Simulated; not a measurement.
# Sb2Na6, r2SCAN: a self-consistent calculation at fixed positions

Program: an electronic-structure code (development build), plane waves with its own PAW datasets. The cell is strained, with displaced atoms. It was generated, and needn't be a real material.

## Input

Lengths are in Å, energies in eV and positions fractional. Keys for the starting density, mixing and convergence are left out.

```yaml
crystal:
  lattice:
    - [5.243202, -0.079131, 0.025491]
    - [-2.69013, 4.68088, 0.024655]
    - [0.045203, 0.076583, 9.353871]
  atoms:
    - { symbol: Sb, position: [0.349247, 0.703856, 0.24292] }
    - { symbol: Sb, position: [0.665962, 0.324125, 0.758293] }
    - { symbol: Na, position: [0.996205, 0.007865, 0.238689] }
    - { symbol: Na, position: [0.963837, 0.986418, 0.755244] }
    - { symbol: Na, position: [0.329806, 0.665511, 0.578471] }
    - { symbol: Na, position: [0.679111, 0.406886, 0.063789] }
    - { symbol: Na, position: [0.330036, 0.649591, 0.882383] }
    - { symbol: Na, position: [0.676187, 0.33773, 0.414584] }
kpoints:
  mp_grid: { grid: [4, 4, 2], shift: [0.0, 0.0, 0.5] }
magnetization:
  spin_polarized: false
scf:
  occupations: { method: fermi_dirac }
  lower_state_search: "off"
hamiltonian:
  pseudopotentials: { kind: paw }
  xc: r2scan
basis:
  ecutwfc: 500
```

## Result

- Free energy: -21934.1659 eV per cell, -2741.7707 eV per atom (its zero depends on the PAW datasets)
- Energy extrapolated to zero smearing: -21934.1657 eV per cell
- Valence electrons: 84
- k-points at the start of the run: 16
- Spin: not polarised

Electrons near each atom are the smooth valence density's integral over a sphere (radii in Å: Sb 1.40, Na 1.40). The spheres may overlap, only waves up to 11 Å⁻¹ are summed, and the values aren't ionic charges.

| Atom | Electrons |
|---|---|
| Sb 1 | 13.15 |
| Sb 2 | 13.20 |
| Na 3 | 8.31 |
| Na 4 | 8.31 |
| Na 5 | 8.24 |
| Na 6 | 8.27 |
| Na 7 | 8.27 |
| Na 8 | 8.23 |

Long-wave Fourier components of the smooth valence density, as the integral over the cell of the density times exp(-iG·r), in electrons:

| h k l | d, Å | Re | Im |
|---|---|---|---|
| 0 0 1 | 9.353 | 1.58 | 2.06 |
| 0 0 2 | 4.676 | -25.3 | 2.08 |
| 0 1 0 | 4.639 | -12.4 | 3.06 |
| 1 -1 0 | 4.623 | -11.0 | 0.49 |
| 1 0 0 | 4.506 | -11.9 | 2.85 |
| 0 1 1 | 4.184 | 6.14 | -1.80 |
| 1 -1 1 | 4.146 | 7.81 | -2.83 |
| 1 -1 -1 | 4.143 | -0.68 | -1.18 |
| 0 1 -1 | 4.129 | -9.84 | 2.57 |
| 1 0 1 | 4.086 | -6.20 | 1.12 |
| 1 0 -1 | 4.033 | 7.25 | 1.97 |
| 0 1 2 | 3.321 | -11.3 | -3.44 |
| 1 -1 2 | 3.289 | -6.81 | -7.74 |
| 1 -1 -2 | 3.287 | -7.75 | -1.70 |

This state isn't known to be the ground state.
